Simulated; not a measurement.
# Na2Sb2O6, PBE: a self-consistent calculation at fixed positions

Program: an electronic-structure code (development build), plane waves with its own PAW datasets. The cell is strained, with displaced atoms. It was generated, and needn't be a real material.

## Input

Lengths are in Å, energies in eV and positions fractional. Keys for the starting density, mixing and convergence are left out.

```yaml
crystal:
  lattice:
    - [2.534115, 4.677983, -0.007136]
    - [-2.677735, 4.760902, -0.029189]
    - [0.069967, -3.167302, 5.159887]
  atoms:
    - { symbol: Na, position: [0.65598, 0.615435, 0.889019] }
    - { symbol: Na, position: [0.369088, 0.346034, 0.076795] }
    - { symbol: Sb, position: [0.855973, 0.859552, 0.527288] }
    - { symbol: Sb, position: [0.130111, 0.175798, 0.455028] }
    - { symbol: O, position: [0.781003, 0.046346, 0.296315] }
    - { symbol: O, position: [0.422224, 0.80717, 0.318279] }
    - { symbol: O, position: [0.048308, 0.460698, 0.322008] }
    - { symbol: O, position: [0.181886, 0.980161, 0.699362] }
    - { symbol: O, position: [0.509441, 0.180331, 0.698748] }
    - { symbol: O, position: [0.930789, 0.555929, 0.703597] }
kpoints:
  mp_grid: { grid: [4, 4, 4], shift: [0.5, 0.0, 0.5] }
magnetization:
  spin_polarized: false
scf:
  occupations: { method: fermi_dirac }
  lower_state_search: "off"
hamiltonian:
  pseudopotentials: { kind: paw }
  xc: pbe
basis:
  ecutwfc: 420
```

## Result

- Free energy: -19344.6818 eV per cell, -1934.4682 eV per atom (its zero depends on the PAW datasets)
- Energy extrapolated to zero smearing: -19344.6818 eV per cell
- Valence electrons: 84
- k-points at the start of the run: 32
- Spin: not polarised

Electrons near each atom are the smooth valence density's integral over a sphere (radii in Å: Na 1.40, Sb 1.40, O 0.95). The spheres may overlap, only waves up to 11 Å⁻¹ are summed, and the values aren't ionic charges.

| Atom | Electrons |
|---|---|
| Na 1 | 8.48 |
| Na 2 | 8.47 |
| Sb 3 | 14.15 |
| Sb 4 | 14.55 |
| O 5 | 5.84 |
| O 6 | 5.79 |
| O 7 | 5.91 |
| O 8 | 5.83 |
| O 9 | 5.83 |
| O 10 | 5.75 |

Long-wave Fourier components of the smooth valence density, as the integral over the cell of the density times exp(-iG·r), in electrons:

| h k l | d, Å | Re | Im |
|---|---|---|---|
| 0 0 1 | 5.147 | -21.5 | 0.71 |
| 1 1 -1 | 4.521 | 2.91 | 2.71 |
| 0 1 0 | 4.414 | 6.36 | -2.66 |
| 1 0 0 | 4.326 | 7.94 | 0.15 |
| 1 1 0 | 4.012 | -15.0 | 0.01 |
| 0 1 -1 | 3.985 | -14.0 | 0.52 |
| 1 0 -1 | 3.883 | -14.9 | 0.83 |
| 1 1 -2 | 2.999 | -21.5 | 3.64 |
| 0 1 1 | 2.947 | -22.2 | -2.08 |
| 1 0 1 | 2.936 | -24.3 | -0.57 |
| 1 2 -1 | 2.730 | 17.0 | -2.30 |
| 2 1 -1 | 2.656 | 16.9 | -7.33 |
| 1 -1 0 | 2.605 | 16.9 | -1.58 |
| 0 1 -2 | 2.581 | 6.68 | 0.74 |

This state isn't known to be the ground state.
